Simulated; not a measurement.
# Sr, a composed functional: a self-consistent calculation at fixed positions

Program: an electronic-structure code (development build), plane waves with its own PAW datasets. The cell is a known structure type with other elements put in, at an estimated volume. It was generated, and needn't be a real material.

## Input

Lengths are in Å, energies in eV and positions fractional. Keys for the starting density, mixing and convergence are left out.

```yaml
crystal:
  lattice:
    - [-2.287397, 2.287397, 2.287397]
    - [2.287397, -2.287397, 2.287397]
    - [2.287397, 2.287397, -2.287397]
  atoms:
    - { symbol: Sr, position: [0.0, 0.0, 0.0] }
kpoints:
  mp_grid: { grid: [6, 6, 6], shift: [0.5, 0.5, 0.5] }
magnetization:
  spin_polarized: false
scf:
  occupations: { method: fermi_dirac, width: 0.0107 }
  lower_state_search: "off"
hamiltonian:
  pseudopotentials: { kind: paw }
  xc: { exchange: { slater: 0.19, b88: 0.81 }, correlation: lyp }
basis:
  ecutwfc: 420
```

## Result

- Free energy: -3526.9154 eV per cell, -3526.9154 eV per atom (its zero depends on the PAW datasets)
- Energy extrapolated to zero smearing: -3526.9150 eV per cell
- Valence electrons: 10
- k-points at the start of the run: 14
- Spin: not polarised

Electrons near each atom are the smooth valence density's integral over a sphere (radii in Å: Sr 1.40). The spheres may overlap, only waves up to 11 Å⁻¹ are summed, and the values aren't ionic charges.

| Atom | Electrons |
|---|---|
| Sr 1 | 8.02 |

Long-wave Fourier components of the smooth valence density, as its integral over the cell times exp(-iG·r), in electrons:

| h k l | d, Å | Re | Im |
|---|---|---|---|
| 0 0 1 | 3.235 | 4.97 | 0.00 |
| 0 1 0 | 3.235 | 4.97 | 0.00 |
| 0 1 -1 | 3.235 | 4.97 | 0.00 |
| 1 0 0 | 3.235 | 4.97 | 0.00 |
| 1 0 -1 | 3.235 | 4.97 | 0.00 |
| 1 -1 0 | 3.235 | 4.97 | 0.00 |
| 1 1 -1 | 2.287 | 3.15 | 0.00 |
| 1 -1 1 | 2.287 | 3.15 | 0.00 |
| 1 -1 -1 | 2.287 | 3.15 | 0.00 |
| 0 1 1 | 1.868 | 1.93 | 0.00 |
| 0 1 -2 | 1.868 | 1.93 | 0.00 |
| 0 2 -1 | 1.868 | 1.93 | 0.00 |
| 1 0 1 | 1.868 | 1.93 | 0.00 |
| 1 0 -2 | 1.868 | 1.93 | 0.00 |

This state isn't known to be the ground state.
